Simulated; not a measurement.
# Tb4O8Mn2, r2SCAN: a self-consistent calculation at fixed positions

Program: an electronic-structure code (development build), plane waves with its own PAW datasets. The cell is a known structure type with other elements put in, at an estimated volume. It was generated, and needn't be a real material.

## Input

Lengths are in Å, energies in eV and positions fractional. Keys for the starting density, mixing and convergence are left out.

```yaml
crystal:
  lattice:
    - [-5.4931038, 0.0, 0.0]
    - [0.0, -5.5810092, 0.0]
    - [0.0, 2.7905051, 5.95704886]
  atoms:
    - { symbol: Tb, position: [0.9855, 0.349, 0.698] }
    - { symbol: Tb, position: [0.5145, 0.849, 0.698] }
    - { symbol: Tb, position: [0.4855, 0.151, 0.302] }
    - { symbol: Tb, position: [0.0145, 0.651, 0.302] }
    - { symbol: O, position: [0.75, 0.81, 0.12] }
    - { symbol: O, position: [0.25, 0.69, 0.88] }
    - { symbol: O, position: [0.25, 0.19, 0.88] }
    - { symbol: O, position: [0.75, 0.31, 0.12] }
    - { symbol: Mn, position: [0.0, 0.0, 0.0] }
    - { symbol: Mn, position: [0.5, 0.5, 0.0] }
    - { symbol: O, position: [0.135, 0.183, 0.366] }
    - { symbol: O, position: [0.365, 0.683, 0.366] }
    - { symbol: O, position: [0.635, 0.317, 0.634] }
    - { symbol: O, position: [0.865, 0.817, 0.634] }
kpoints:
  mp_grid: { grid: [4, 4, 3], shift: [0.0, 0.5, 0.0] }
magnetization:
  spin_polarized: false
scf:
  occupations: { method: fermi_dirac }
  lower_state_search: standard
hamiltonian:
  pseudopotentials: { kind: paw }
  xc: r2scan
basis:
  ecutwfc: 500
```

## Result

- Free energy: -52176.3114 eV per cell, -3726.8794 eV per atom (its zero depends on the PAW datasets)
- Energy extrapolated to zero smearing: -52176.1369 eV per cell
- Valence electrons: 154
- k-points at the start of the run: 18
- Spin: not polarised

Electrons near each atom are the smooth valence density's integral over a sphere (radii in Å: Tb 1.40, O 0.95, Mn 1.40). The spheres may overlap, only waves up to 11 Å⁻¹ are summed, and the values aren't ionic charges.

| Atom | Electrons |
|---|---|
| Tb 1 | 17.19 |
| Tb 2 | 17.19 |
| Tb 3 | 17.19 |
| Tb 4 | 17.19 |
| O 5 | 5.71 |
| O 6 | 5.71 |
| O 7 | 5.71 |
| O 8 | 5.71 |
| Mn 9 | 14.52 |
| Mn 10 | 14.52 |
| O 11 | 5.80 |
| O 12 | 5.80 |
| O 13 | 5.80 |
| O 14 | 5.80 |

Long-wave Fourier components of the smooth valence density, as its integral over the cell times exp(-iG·r), in electrons:

| h k l | d, Å | Re | Im |
|---|---|---|---|
| 0 0 1 | 5.957 | 7.37 | 0.00 |
| 1 0 1 | 4.038 | -2.15 | 0.00 |
| 1 0 -1 | 4.038 | 2.15 | 0.00 |
| 1 1 -1 | 3.719 | -2.40 | 0.00 |
| 1 -1 1 | 3.719 | -2.40 | 0.00 |
| 1 1 0 | 3.719 | -2.40 | 0.00 |
| 1 -1 0 | 3.719 | -2.40 | 0.00 |
| 0 0 2 | 2.978 | -17.1 | 0.00 |
| 0 2 -1 | 2.791 | 64.0 | 0.00 |
| 1 1 1 | 2.788 | 50.7 | 0.00 |
| 1 1 -2 | 2.788 | 50.7 | 0.00 |
| 1 -1 2 | 2.788 | 50.7 | 0.00 |
| 1 -1 -1 | 2.788 | 50.7 | 0.00 |
| 2 0 0 | 2.747 | 42.6 | 0.00 |

This state isn't known to be the ground state.
